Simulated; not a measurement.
# YCo, a composed functional: a self-consistent calculation at fixed positions

Program: an electronic-structure code (development build), plane waves with its own PAW datasets. The cell is a known structure type with other elements put in, at an estimated volume. It was generated, and needn't be a real material.

## Input

Lengths are in Å, energies in eV and positions fractional. Keys for the starting density, mixing and convergence are left out.

```yaml
crystal:
  lattice:
    - [0.0, 2.529703, 2.529703]
    - [2.529703, 0.0, 2.529703]
    - [2.529703, 2.529703, 0.0]
  atoms:
    - { symbol: "Y", position: [0.0, 0.0, 0.0] }
    - { symbol: Co, position: [0.5, 0.5, 0.5] }
kpoints:
  mp_grid: { grid: [6, 6, 6], shift: [0.0, 0.0, 0.0] }
magnetization:
  spin_polarized: false
scf:
  occupations: { method: fermi_dirac }
  lower_state_search: "off"
hamiltonian:
  pseudopotentials: { kind: paw }
  xc: { exchange: pbe, correlation: pbe }
basis:
  ecutwfc: 420
```

## Result

- Free energy: -8973.7394 eV per cell, -4486.8697 eV per atom (its zero depends on the PAW datasets)
- Energy extrapolated to zero smearing: -8973.7179 eV per cell
- Valence electrons: 28
- k-points at the start of the run: 16
- Spin: not polarised

Electrons near each atom are the smooth valence density's integral over a sphere (radii in Å: Y 1.40, Co 1.39). The spheres may overlap, only waves up to 11 Å⁻¹ are summed, and the values aren't ionic charges.

| Atom | Electrons |
|---|---|
| Y 1 | 9.47 |
| Co 2 | 17.03 |

Long-wave Fourier components of the smooth valence density, as its integral over the cell times exp(-iG·r), in electrons:

| h k l | d, Å | Re | Im |
|---|---|---|---|
| 0 0 1 | 2.921 | -7.36 | 0.00 |
| 0 1 0 | 2.921 | -7.36 | 0.00 |
| 1 0 0 | 2.921 | -7.36 | 0.00 |
| 1 1 1 | 2.921 | -7.36 | 0.00 |
| 0 1 1 | 2.530 | 15.7 | 0.00 |
| 1 0 1 | 2.530 | 15.7 | 0.00 |
| 1 1 0 | 2.530 | 15.7 | 0.00 |
| 1 2 1 | 1.789 | 10.9 | 0.00 |
| 2 1 1 | 1.789 | 10.9 | 0.00 |
| 0 1 -1 | 1.789 | 10.9 | 0.00 |
| 1 0 -1 | 1.789 | 10.9 | 0.00 |
| 1 1 2 | 1.789 | 10.9 | 0.00 |
| 1 -1 0 | 1.789 | 10.9 | 0.00 |
| 0 1 2 | 1.526 | -5.94 | 0.00 |

This state isn't known to be the ground state.
